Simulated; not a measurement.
# K2H8B2, a composed functional: a self-consistent calculation at fixed positions

Program: an electronic-structure code (development build), plane waves with its own PAW datasets. The cell is strained, with displaced atoms. It was generated, and needn't be a real material.

## Input

Lengths are in Å, energies in eV and positions fractional. Keys for the starting density, mixing and convergence are left out.

```yaml
crystal:
  lattice:
    - [4.697108, -0.126507, -0.022257]
    - [-0.126507, 4.824167, -0.033764]
    - [-0.031224, -0.047368, 6.360285]
  atoms:
    - { symbol: K, position: [0.751221, 0.266864, 0.276132] }
    - { symbol: K, position: [0.272554, 0.731544, 0.765458] }
    - { symbol: H, position: [0.214473, 0.525773, 0.15292] }
    - { symbol: H, position: [0.937548, 0.249152, 0.634693] }
    - { symbol: H, position: [0.290252, 0.974491, 0.160105] }
    - { symbol: H, position: [0.541382, 0.244957, 0.646805] }
    - { symbol: H, position: [0.750645, 0.451279, 0.86668] }
    - { symbol: H, position: [0.454872, 0.741302, 0.362] }
    - { symbol: H, position: [0.733812, 0.028606, 0.851361] }
    - { symbol: H, position: [0.042083, 0.717365, 0.337168] }
    - { symbol: B, position: [0.71706, 0.21968, 0.707806] }
    - { symbol: B, position: [0.252615, 0.757194, 0.238094] }
kpoints:
  mp_grid: { grid: [4, 4, 3], shift: [0.0, 0.0, 0.0] }
magnetization:
  spin_polarized: false
scf:
  occupations: { method: fermi_dirac }
  lower_state_search: "off"
hamiltonian:
  pseudopotentials: { kind: paw }
  xc:
    exchange: { pbe: { weight: 1.0, kappa: 1.193, mu: 0.1842 } }
    correlation: { pbe: { weight: 1.0, beta: 0.0564 } }
basis:
  ecutwfc: 420
```

## Result

- Free energy: -3504.5122 eV per cell, -292.0427 eV per atom (its zero depends on the PAW datasets)
- Energy extrapolated to zero smearing: -3504.5122 eV per cell
- Valence electrons: 32
- k-points at the start of the run: 26
- Spin: not polarised

Electrons near each atom are the smooth valence density's integral over a sphere (radii in Å: K 1.40, H 0.66, B 1.15). The spheres may overlap, only waves up to 11 Å⁻¹ are summed, and the values aren't ionic charges.

| Atom | Electrons |
|---|---|
| K 1 | 7.85 |
| K 2 | 7.83 |
| H 3 | 0.77 |
| H 4 | 0.84 |
| H 5 | 0.81 |
| H 6 | 1.05 |
| H 7 | 0.65 |
| H 8 | 0.78 |
| H 9 | 0.72 |
| H 10 | 0.81 |
| B 11 | 3.70 |
| B 12 | 3.64 |

Long-wave Fourier components of the smooth valence density, as its integral over the cell times exp(-iG·r), in electrons:

| h k l | d, Å | Re | Im |
|---|---|---|---|
| 0 0 1 | 6.360 | -1.01 | -0.18 |
| 0 1 0 | 4.819 | -1.18 | -0.05 |
| 1 0 0 | 4.692 | -1.57 | 0.22 |
| 0 1 -1 | 3.868 | 4.96 | 1.76 |
| 0 1 1 | 3.813 | -5.10 | 2.62 |
| 1 0 -1 | 3.794 | -4.73 | -0.70 |
| 1 0 1 | 3.757 | 4.73 | -3.54 |
| 1 -1 0 | 3.455 | -16.8 | 0.84 |
| 1 1 0 | 3.276 | 15.1 | -0.09 |
| 0 0 2 | 3.180 | -14.8 | 1.75 |
| 1 -1 1 | 3.040 | -1.15 | 0.36 |
| 1 -1 -1 | 3.032 | 2.47 | -0.23 |
| 1 1 -1 | 2.933 | 0.16 | -0.30 |
| 1 1 1 | 2.892 | -1.99 | 0.28 |

This state isn't known to be the ground state.
